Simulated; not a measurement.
# As, a composed functional: a self-consistent calculation at fixed positions

Program: an electronic-structure code (development build), plane waves with its own PAW datasets. The system is an isolated atom, molecule or cluster in a periodic box.

## Input

Lengths are in Å, energies in eV and positions fractional. Keys for the starting density, mixing and convergence are left out.

```yaml
crystal:
  lattice:
    - [11.373532, 0.0, 0.0]
    - [0.0, 10.705859, 0.0]
    - [0.0, 0.0, 10.67921]
  atoms:
    - { symbol: As, position: [0.5, 0.5, 0.5], spin: 3.0 }
kpoints:
  mp_grid: { grid: [1, 1, 1], shift: [0.0, 0.0, 0.0] }
magnetization:
  spin_polarized: true
scf:
  occupations: { method: fermi_dirac, width: 0.0321 }
hamiltonian:
  pseudopotentials: { kind: paw }
  xc:
    exchange: { pbe: { weight: 1.0, kappa: 1.218, mu: 0.1103 } }
    correlation: lyp
basis:
  ecutwfc: 420
```

## Result

- Free energy: -4797.6191 eV per cell, -4797.6191 eV per atom (its zero depends on the PAW datasets)
- Energy extrapolated to zero smearing: -4797.6191 eV per cell
- Valence electrons: 15
- k-points at the start of the run: 1
- Spin: collinear
- Total spin moment of the cell: about 3.0 μB

Electrons near each atom are the smooth valence density's integral over a sphere (radii in Å: As 1.40). The spheres may overlap, only waves up to 11 Å⁻¹ are summed, and the values aren't ionic charges. The spin moments are the program's own, from other spheres that don't overlap.

| Atom | Electrons | Spin moment, μB |
|---|---|---|
| As 1 | 13.46 | 3.00 |

Long-wave Fourier components of the smooth valence density, as its integral over the cell times exp(-iG·r), in electrons:

| h k l | d, Å | Re | Im |
|---|---|---|---|
| 1 0 0 | 11.373 | -14.5 | 0.00 |
| 0 1 0 | 10.706 | -14.4 | 0.00 |
| 0 0 1 | 10.679 | -14.4 | 0.00 |
| 1 1 0 | 7.795 | 13.9 | 0.00 |
| 1 -1 0 | 7.795 | 13.9 | 0.00 |
| 1 0 1 | 7.785 | 13.9 | 0.00 |
| 1 0 -1 | 7.785 | 13.9 | 0.00 |
| 0 1 1 | 7.561 | 13.8 | 0.00 |
| 0 1 -1 | 7.561 | 13.8 | 0.00 |
| 1 1 1 | 6.296 | -13.4 | 0.00 |
| 1 1 -1 | 6.296 | -13.4 | 0.00 |
| 1 -1 1 | 6.296 | -13.4 | 0.00 |
| 1 -1 -1 | 6.296 | -13.4 | 0.00 |
| 2 0 0 | 5.687 | 13.1 | 0.00 |

This state isn't known to be the ground state.
